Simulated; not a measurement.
# V2Ni4, PBE: a self-consistent calculation at fixed positions

Program: an electronic-structure code (development build), plane waves with its own PAW datasets. The cell is strained, with displaced atoms. It was generated, and needn't be a real material.

## Input

Lengths are in Å, energies in eV and positions fractional. Keys for the starting density, mixing and convergence are left out.

```yaml
crystal:
  lattice:
    - [2.490258, 0.004363, 3.39958]
    - [2.539817, 0.029262, -3.435315]
    - [1.295009, 3.64205, -1.731059]
  atoms:
    - { symbol: V, position: [0.977636, 0.002517, 0.002838] }
    - { symbol: V, position: [0.495586, 0.475777, 0.011352] }
    - { symbol: Ni, position: [0.529029, 0.185019, 0.683761] }
    - { symbol: Ni, position: [0.965878, 0.655573, 0.652793] }
    - { symbol: Ni, position: [0.970402, 0.379131, 0.297427] }
    - { symbol: Ni, position: [0.479575, 0.850921, 0.292891] }
kpoints:
  mp_grid: { grid: [5, 5, 5], shift: [0.0, 0.0, 0.5] }
magnetization:
  spin_polarized: false
scf:
  occupations: { method: fermi_dirac }
  lower_state_search: "off"
hamiltonian:
  pseudopotentials: { kind: paw }
  xc: pbe
basis:
  ecutwfc: 420
```

## Result

- Free energy: -29183.5615 eV per cell, -4863.9269 eV per atom (its zero depends on the PAW datasets)
- Energy extrapolated to zero smearing: -29183.4821 eV per cell
- Valence electrons: 98
- k-points at the start of the run: 63
- Spin: not polarised

Electrons near each atom are the smooth valence density's integral over a sphere (radii in Å: V 1.40, Ni 1.38). The spheres may overlap, only waves up to 11 Å⁻¹ are summed, and the values aren't ionic charges.

| Atom | Electrons |
|---|---|
| V 1 | 13.08 |
| V 2 | 12.98 |
| Ni 3 | 18.48 |
| Ni 4 | 18.39 |
| Ni 5 | 18.46 |
| Ni 6 | 18.49 |

Long-wave Fourier components of the smooth valence density, as the integral over the cell of the density times exp(-iG·r), in electrons:

| h k l | d, Å | Re | Im |
|---|---|---|---|
| 1 0 0 | 4.023 | -0.33 | 8.03 |
| 0 0 1 | 3.627 | -3.74 | -3.59 |
| 0 1 1 | 3.579 | 7.30 | -2.40 |
| 0 1 0 | 3.532 | -4.20 | -1.14 |
| 1 -1 -1 | 3.100 | -8.87 | -0.90 |
| 1 -1 0 | 3.083 | -17.1 | -6.58 |
| 1 0 1 | 2.703 | -6.18 | -2.56 |
| 1 0 -1 | 2.685 | 1.21 | -1.25 |
| 1 1 1 | 2.386 | -13.5 | 0.41 |
| 1 1 0 | 2.366 | -10.5 | 1.84 |
| 0 1 2 | 2.094 | 0.99 | 3.35 |
| 1 -2 -1 | 2.086 | -1.32 | 5.06 |
| 0 1 -1 | 2.066 | -0.55 | -2.82 |
| 0 2 1 | 2.039 | 52.3 | -3.38 |

This state isn't known to be the ground state. Spin polarisation was switched off, and a magnetic state may lie much lower.
